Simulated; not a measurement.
# Pb2F4Hf2S8, BLYP: a self-consistent calculation at fixed positions

Program: an electronic-structure code (development build), plane waves with its own PAW datasets. The cell is a known structure type with other elements put in, then strained and with its atoms displaced. It was generated, and needn't be a real material.

## Input

Lengths are in Å, energies in eV and positions fractional. Keys for the starting density, mixing and convergence are left out.

```yaml
crystal:
  lattice:
    - [0.015026, 7.461402, 0.122626]
    - [6.979506, -3.716558, -0.014559]
    - [1.962843, -0.091313, -5.830358]
  atoms:
    - { symbol: Pb, position: [0.600018, 0.979387, 0.754797] }
    - { symbol: Pb, position: [0.398506, 0.988772, 0.228697] }
    - { symbol: F, position: [0.616534, 0.454672, 0.769306] }
    - { symbol: F, position: [0.13606, 0.513639, 0.712607] }
    - { symbol: F, position: [0.376045, 0.505149, 0.208] }
    - { symbol: F, position: [0.876435, 0.497646, 0.276925] }
    - { symbol: Hf, position: [0.110553, 0.968038, 0.744921] }
    - { symbol: Hf, position: [0.892542, 0.003886, 0.270996] }
    - { symbol: S, position: [0.192425, 0.203631, 0.984186] }
    - { symbol: S, position: [0.013076, 0.812774, 0.474035] }
    - { symbol: S, position: [0.794031, 0.770071, 0.012979] }
    - { symbol: S, position: [0.97512, 0.186688, 0.504517] }
    - { symbol: S, position: [0.477713, 0.265025, 0.512907] }
    - { symbol: S, position: [0.20983, 0.775771, 0.994737] }
    - { symbol: S, position: [0.569025, 0.803834, 0.515022] }
    - { symbol: S, position: [0.79429, 0.232273, 0.030379] }
kpoints:
  mp_grid: { grid: [3, 3, 3], shift: [0.5, 0.5, 0.0] }
magnetization:
  spin_polarized: false
scf:
  occupations: { method: fermi_dirac }
  lower_state_search: "off"
hamiltonian:
  pseudopotentials: { kind: paw }
  xc: blyp
basis:
  ecutwfc: 420
```

## Result

- Free energy: -65848.6959 eV per cell, -4115.5435 eV per atom (its zero depends on the PAW datasets)
- Energy extrapolated to zero smearing: -65848.4714 eV per cell
- Valence electrons: 156
- k-points at the start of the run: 14
- Spin: not polarised

Electrons near each atom are the smooth valence density's integral over a sphere (radii in Å: Pb 1.40, F 0.96, Hf 1.40, S 1.32). The spheres may overlap, only waves up to 11 Å⁻¹ are summed, and the values aren't ionic charges.

| Atom | Electrons |
|---|---|
| Pb 1 | 12.17 |
| Pb 2 | 12.06 |
| F 3 | 6.51 |
| F 4 | 6.51 |
| F 5 | 6.51 |
| F 6 | 6.52 |
| Hf 7 | 24.52 |
| Hf 8 | 24.77 |
| S 9 | 5.23 |
| S 10 | 5.71 |
| S 11 | 5.23 |
| S 12 | 5.53 |
| S 13 | 4.94 |
| S 14 | 5.50 |
| S 15 | 5.53 |
| S 16 | 5.18 |

Long-wave Fourier components of the smooth valence density, as its integral over the cell times exp(-iG·r), in electrons:

| h k l | d, Å | Re | Im |
|---|---|---|---|
| 0 1 0 | 6.636 | 51.8 | 5.16 |
| 1 0 0 | 6.542 | 22.9 | 0.82 |
| 1 -1 0 | 6.463 | 17.6 | -2.40 |
| 0 0 1 | 5.841 | -2.09 | -0.11 |
| 0 1 1 | 5.280 | -6.90 | 0.06 |
| 1 -1 -1 | 4.785 | -22.2 | -0.41 |
| 1 0 1 | 4.657 | 13.6 | -6.17 |
| 1 0 -1 | 4.108 | -19.8 | -1.35 |
| 1 -1 1 | 3.990 | 14.9 | -4.18 |
| 0 1 -1 | 3.830 | 0.55 | 0.31 |
| 1 1 0 | 3.829 | 22.5 | 3.31 |
| 1 -2 0 | 3.782 | 12.0 | 1.26 |
| 2 -1 0 | 3.729 | 6.42 | -0.72 |
| 1 -2 -1 | 3.688 | -25.5 | -3.96 |

This state isn't known to be the ground state.
